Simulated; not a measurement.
# Cu2CoSnS4, r2SCAN: a self-consistent calculation at fixed positions

Program: an electronic-structure code (development build), plane waves with its own PAW datasets. The cell is a known structure type with other elements put in, then strained and with its atoms displaced. It was generated, and needn't be a real material.

## Input

Lengths are in Å, energies in eV and positions fractional. Keys for the starting density, mixing and convergence are left out.

```yaml
crystal:
  lattice:
    - [0.062923, 5.315395, 0.02082]
    - [5.396527, 0.062923, 0.023431]
    - [2.706334, 2.668375, -5.34542]
  atoms:
    - { symbol: Cu, position: [0.015557, 0.003005, 0.978525] }
    - { symbol: Cu, position: [0.745081, 0.281509, 0.486692] }
    - { symbol: Co, position: [0.260135, 0.749368, 0.505485] }
    - { symbol: Sn, position: [0.5026, 0.479704, 0.020916] }
    - { symbol: S, position: [0.378521, 0.867038, 0.752595] }
    - { symbol: S, position: [0.097112, 0.12323, 0.259154] }
    - { symbol: S, position: [0.870148, 0.388158, 0.7342] }
    - { symbol: S, position: [0.648819, 0.633218, 0.240844] }
kpoints:
  mp_grid: { grid: [4, 4, 4], shift: [0.5, 0.5, 0.0] }
magnetization:
  spin_polarized: true
scf:
  occupations: { method: gaussian, width: 0.2258 }
hamiltonian:
  pseudopotentials: { kind: paw }
  xc: r2scan
basis:
  ecutwfc: 500
```

## Result

- Free energy: -28059.1148 eV per cell, -3507.3894 eV per atom (its zero depends on the PAW datasets)
- Energy extrapolated to zero smearing: -28059.1143 eV per cell
- Valence electrons: 93
- k-points at the start of the run: 32
- Spin: collinear
- Total spin moment of the cell: about 3.0 μB

Electrons near each atom are the smooth valence density's integral over a sphere (radii in Å: Cu 1.40, Co 1.39, Sn 1.40, S 1.32). The spheres may overlap, only waves up to 11 Å⁻¹ are summed, and the values aren't ionic charges. The spin moments are the program's own, from other spheres that don't overlap.

| Atom | Electrons | Spin moment, μB |
|---|---|---|
| Cu 1 | 18.74 | 0.08 |
| Cu 2 | 18.92 | 0.08 |
| Co 3 | 16.39 | 2.32 |
| Sn 4 | 12.55 | 0.00 |
| S 5 | 5.54 | 0.06 |
| S 6 | 5.48 | 0.07 |
| S 7 | 5.56 | 0.06 |
| S 8 | 5.63 | 0.05 |

Long-wave Fourier components of the smooth valence density, as the integral over the cell of the density times exp(-iG·r), in electrons:

| h k l | d, Å | Re | Im |
|---|---|---|---|
| 0 0 1 | 5.367 | -4.40 | -0.04 |
| 0 1 0 | 4.837 | 2.59 | -2.88 |
| 0 1 1 | 4.804 | 7.26 | 4.16 |
| 1 0 0 | 4.777 | 5.41 | 1.84 |
| 1 0 1 | 4.748 | 9.76 | -1.08 |
| 1 1 1 | 3.831 | -4.10 | 3.01 |
| 1 -1 0 | 3.742 | -4.00 | -5.21 |
| 1 1 0 | 3.135 | 50.4 | -15.4 |
| 1 1 2 | 3.101 | 49.9 | 10.5 |
| 1 -1 1 | 3.071 | 49.7 | -9.03 |
| 1 -1 -1 | 3.069 | 49.7 | 9.37 |
| 0 1 -1 | 2.994 | 11.4 | -2.02 |
| 1 0 -1 | 2.979 | 4.92 | -5.71 |
| 0 1 2 | 2.970 | 6.72 | 3.02 |

This state isn't known to be the ground state.
